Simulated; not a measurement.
# Cu2Cr4S8, LDA: a self-consistent calculation at fixed positions

Program: an electronic-structure code (development build), plane waves with its own PAW datasets. The cell is strained, with displaced atoms. It was generated, and needn't be a real material.

## Input

Lengths are in Å, energies in eV and positions fractional. Keys for the starting density, mixing and convergence are left out.

```yaml
crystal:
  lattice:
    - [-0.105995, 4.849439, 4.799622]
    - [4.778759, -0.110648, 4.804274]
    - [4.816143, 4.891476, -0.148031]
  atoms:
    - { symbol: Cu, position: [0.985953, 0.998704, 0.985268] }
    - { symbol: Cu, position: [0.24615, 0.224376, 0.256015] }
    - { symbol: Cr, position: [0.56931, 0.664802, 0.649209] }
    - { symbol: Cr, position: [0.132911, 0.578448, 0.647325] }
    - { symbol: Cr, position: [0.587338, 0.624827, 0.128793] }
    - { symbol: Cr, position: [0.590506, 0.140251, 0.6433] }
    - { symbol: S, position: [0.36021, 0.433704, 0.35166] }
    - { symbol: S, position: [0.380701, 0.869708, 0.894246] }
    - { symbol: S, position: [0.372244, 0.411575, 0.900936] }
    - { symbol: S, position: [0.855885, 0.407851, 0.88236] }
    - { symbol: S, position: [0.779538, 0.38784, 0.423529] }
    - { symbol: S, position: [0.909738, 0.863443, 0.833216] }
    - { symbol: S, position: [0.392903, 0.842096, 0.369259] }
    - { symbol: S, position: [0.886687, 0.833409, 0.396706] }
kpoints:
  mp_grid: { grid: [3, 3, 3], shift: [0.0, 0.5, 0.5] }
magnetization:
  spin_polarized: false
scf:
  occupations: { method: fermi_dirac }
  lower_state_search: "off"
hamiltonian:
  pseudopotentials: { kind: paw }
  xc: lda
basis:
  ecutwfc: 420
```

## Result

- Free energy: -33363.9574 eV per cell, -2383.1398 eV per atom (its zero depends on the PAW datasets)
- Energy extrapolated to zero smearing: -33363.6724 eV per cell
- Valence electrons: 142
- k-points at the start of the run: 14
- Spin: not polarised

Electrons near each atom are the smooth valence density's integral over a sphere (radii in Å: Cu 1.40, Cr 1.40, S 1.32). The spheres may overlap, only waves up to 11 Å⁻¹ are summed, and the values aren't ionic charges.

| Atom | Electrons |
|---|---|
| Cu 1 | 19.01 |
| Cu 2 | 18.84 |
| Cr 3 | 13.80 |
| Cr 4 | 13.75 |
| Cr 5 | 14.16 |
| Cr 6 | 13.45 |
| S 7 | 5.64 |
| S 8 | 5.64 |
| S 9 | 5.52 |
| S 10 | 5.47 |
| S 11 | 5.43 |
| S 12 | 5.52 |
| S 13 | 5.53 |
| S 14 | 5.26 |

Long-wave Fourier components of the smooth valence density, as the integral over the cell of the density times exp(-iG·r), in electrons:

| h k l | d, Å | Re | Im |
|---|---|---|---|
| 0 0 1 | 5.726 | 2.32 | 5.30 |
| 0 1 0 | 5.667 | -2.34 | 3.56 |
| 1 0 0 | 5.662 | -7.96 | -5.95 |
| 1 1 1 | 5.499 | -0.47 | -1.43 |
| 1 0 1 | 4.924 | 0.80 | 3.34 |
| 1 1 0 | 4.873 | 4.05 | -1.31 |
| 0 1 1 | 4.848 | 0.34 | 0.38 |
| 0 1 -1 | 3.519 | 29.3 | 2.53 |
| 1 0 -1 | 3.489 | 30.1 | 0.25 |
| 1 -1 0 | 3.480 | 29.9 | 5.98 |
| 1 1 2 | 3.429 | 30.7 | 4.19 |
| 2 1 1 | 3.410 | 29.8 | 7.45 |
| 1 2 1 | 3.387 | 29.1 | 17.9 |
| 1 -1 1 | 2.992 | 21.9 | -27.5 |

This state isn't known to be the ground state. Spin polarisation was switched off, and a magnetic state may lie much lower.
